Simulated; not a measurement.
# SmSe, PBE: a self-consistent calculation at fixed positions

Program: an electronic-structure code (development build), plane waves with its own PAW datasets. The cell is a known structure type with other elements put in, at an estimated volume. It was generated, and needn't be a real material.

## Input

Lengths are in Å, energies in eV and positions fractional. Keys for the starting density, mixing and convergence are left out.

```yaml
crystal:
  lattice:
    - [0.0, 3.020777, 3.020777]
    - [3.020777, 0.0, 3.020777]
    - [3.020777, 3.020777, 0.0]
  atoms:
    - { symbol: Sm, position: [0.0, 0.0, 0.0] }
    - { symbol: Se, position: [0.5, 0.5, 0.5] }
kpoints:
  mp_grid: { grid: [5, 5, 5], shift: [0.0, 0.0, 0.0] }
magnetization:
  spin_polarized: false
scf:
  occupations: { method: fermi_dirac }
  lower_state_search: "off"
hamiltonian:
  pseudopotentials: { kind: paw }
  xc: pbe
basis:
  ecutwfc: 420
```

## Result

- Free energy: -13713.0885 eV per cell, -6856.5443 eV per atom (its zero depends on the PAW datasets)
- Energy extrapolated to zero smearing: -13712.6768 eV per cell
- Valence electrons: 32
- k-points at the start of the run: 10
- Spin: not polarised

Electrons near each atom are the smooth valence density's integral over a sphere (radii in Å: Sm 1.40, Se 1.40). The spheres may overlap, only waves up to 11 Å⁻¹ are summed, and the values aren't ionic charges.

| Atom | Electrons |
|---|---|
| Sm 1 | 13.68 |
| Se 2 | 15.13 |

Long-wave Fourier components of the smooth valence density, as its integral over the cell times exp(-iG·r), in electrons:

| h k l | d, Å | Re | Im |
|---|---|---|---|
| 1 1 1 | 3.488 | -2.05 | 0.00 |
| 0 0 1 | 3.488 | -2.05 | 0.00 |
| 0 1 0 | 3.488 | -2.05 | 0.00 |
| 1 0 0 | 3.488 | -2.05 | 0.00 |
| 0 1 1 | 3.021 | 19.7 | 0.00 |
| 1 0 1 | 3.021 | 19.7 | 0.00 |
| 1 1 0 | 3.021 | 19.7 | 0.00 |
| 1 1 2 | 2.136 | 14.0 | 0.00 |
| 1 -1 0 | 2.136 | 14.0 | 0.00 |
| 0 1 -1 | 2.136 | 14.0 | 0.00 |
| 1 0 -1 | 2.136 | 14.0 | 0.00 |
| 1 2 1 | 2.136 | 14.0 | 0.00 |
| 2 1 1 | 2.136 | 14.0 | 0.00 |
| 1 -1 1 | 1.822 | -2.67 | 0.00 |

This state isn't known to be the ground state.
